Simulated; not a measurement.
# Ni3V, r2SCAN: a self-consistent calculation at fixed positions

Program: an electronic-structure code (development build), plane waves with its own PAW datasets. The cell matches entry 1539396 of the Crystallography Open Database, at 0.999 times its volume per atom.

## Input

Lengths are in Å, energies in eV and positions fractional. Keys for the starting density, mixing and convergence are left out.

```yaml
crystal:
  lattice:
    - [0.0, 3.520855, 0.0]
    - [3.520855, 0.0, 0.0]
    - [1.760428, 1.760428, -3.590833]
  atoms:
    - { symbol: Ni, position: [0.5, 0.5, 0.0] }
    - { symbol: V, position: [0.0, 0.0, 0.0] }
    - { symbol: Ni, position: [0.75, 0.25, 0.5] }
    - { symbol: Ni, position: [0.25, 0.75, 0.5] }
kpoints:
  mp_grid: { grid: [6, 6, 5], shift: [0.0, 0.0, 0.0] }
magnetization:
  spin_polarized: false
scf:
  occupations: { method: fermi_dirac }
  lower_state_search: "off"
hamiltonian:
  pseudopotentials: { kind: paw }
  xc: r2scan
basis:
  ecutwfc: 500
```

## Result

- Free energy: -20453.8487 eV per cell, -5113.4622 eV per atom (its zero depends on the PAW datasets)
- Energy extrapolated to zero smearing: -20453.8018 eV per cell
- Valence electrons: 67
- k-points at the start of the run: 55
- Spin: not polarised

Electrons near each atom are the smooth valence density's integral over a sphere (radii in Å: Ni 1.38, V 1.40). The spheres may overlap, only waves up to 11 Å⁻¹ are summed, and the values aren't ionic charges.

| Atom | Electrons |
|---|---|
| Ni 1 | 18.12 |
| V 2 | 12.51 |
| Ni 3 | 18.11 |
| Ni 4 | 18.11 |

Long-wave Fourier components of the smooth valence density, as its integral over the cell times exp(-iG·r), in electrons:

| h k l | d, Å | Re | Im |
|---|---|---|---|
| 0 0 1 | 3.591 | -5.38 | 0.00 |
| 0 1 0 | 3.161 | -5.37 | 0.00 |
| 0 1 1 | 3.161 | -5.37 | 0.00 |
| 1 0 0 | 3.161 | -5.37 | 0.00 |
| 1 0 1 | 3.161 | -5.37 | 0.00 |
| 1 -1 0 | 2.490 | -5.20 | 0.00 |
| 1 1 1 | 2.490 | -5.20 | 0.00 |
| 1 -1 1 | 2.046 | 37.7 | 0.00 |
| 1 -1 -1 | 2.046 | 37.7 | 0.00 |
| 1 1 0 | 2.046 | 37.7 | 0.00 |
| 1 1 2 | 2.046 | 37.7 | 0.00 |
| 0 1 2 | 1.980 | -4.81 | 0.00 |
| 0 1 -1 | 1.980 | -4.82 | 0.00 |
| 1 0 2 | 1.980 | -4.81 | 0.00 |

This state isn't known to be the ground state.
